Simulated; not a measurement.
# SrC2Cu4, r2SCANh: a self-consistent calculation at fixed positions

Program: an electronic-structure code (development build), plane waves with its own PAW datasets. The cell is a known structure type with other elements put in, at an estimated volume. It was generated, and needn't be a real material.

## Input

Lengths are in Å, energies in eV and positions fractional. Keys for the starting density, mixing and convergence are left out.

```yaml
crystal:
  lattice:
    - [1.958509, 3.392232, 0.0]
    - [-1.958509, 3.392232, 0.0]
    - [0.0, -2.261488, 7.28542]
  atoms:
    - { symbol: Sr, position: [0.0, 0.0, 0.0] }
    - { symbol: C, position: [0.2474, 0.2474, 0.7422] }
    - { symbol: C, position: [0.7526, 0.7526, 0.2578] }
    - { symbol: Cu, position: [0.1434, 0.1434, 0.4302] }
    - { symbol: Cu, position: [0.8566, 0.8566, 0.5698] }
    - { symbol: Cu, position: [0.4385, 0.4385, 0.3155] }
    - { symbol: Cu, position: [0.5615, 0.5615, 0.6845] }
kpoints:
  mp_grid: { grid: [3, 3, 2], shift: [0, 0, 0] }
magnetization:
  spin_polarized: false
scf:
  occupations: { method: fermi_dirac }
hamiltonian:
  pseudopotentials: { kind: paw }
  xc: r2scanh
basis:
  ecutwfc: 500
```

## Result

The hybrid ran on the mesh above. Its free energy and density were then corrected to a 5×5×3 mesh, by adding the change that an r2SCAN run showed between the two meshes.

- Free energy: -30574.5604 eV per cell, -4367.7943 eV per atom (its zero depends on the PAW datasets)
- Valence electrons: 94
- k-points at the start of the run: 8
- Spin: not polarised

Electrons near each atom are the smooth valence density's integral over a sphere (radii in Å: Sr 1.40, C 1.06, Cu 1.40). The spheres may overlap, only waves up to 11 Å⁻¹ are summed, and the values aren't ionic charges.

| Atom | Electrons |
|---|---|
| Sr 1 | 8.06 |
| C 2 | 3.41 |
| C 3 | 3.41 |
| Cu 4 | 18.76 |
| Cu 5 | 18.76 |
| Cu 6 | 18.72 |
| Cu 7 | 18.72 |

Long-wave Fourier components of the smooth valence density, as its integral over the cell times exp(-iG·r), in electrons:

| h k l | d, Å | Re | Im |
|---|---|---|---|
| 0 0 1 | 7.285 | -39.0 | 0.00 |
| 0 0 2 | 3.643 | -1.20 | 0.00 |
| 0 1 0 | 3.352 | -4.01 | 0.00 |
| 1 0 0 | 3.352 | -4.01 | 0.00 |
| 1 1 -1 | 3.352 | -4.01 | 0.00 |
| 0 1 -1 | 3.240 | 14.6 | 0.00 |
| 1 0 -1 | 3.240 | 14.6 | 0.00 |
| 1 1 0 | 3.240 | 14.7 | 0.00 |
| 0 1 1 | 2.882 | -16.1 | 0.00 |
| 1 0 1 | 2.882 | -16.1 | 0.00 |
| 1 1 -2 | 2.882 | -16.1 | 0.00 |
| 0 1 -2 | 2.680 | 8.27 | 0.00 |
| 1 0 -2 | 2.680 | 8.27 | 0.00 |
| 1 1 1 | 2.680 | 8.27 | 0.00 |

This state isn't known to be the ground state.
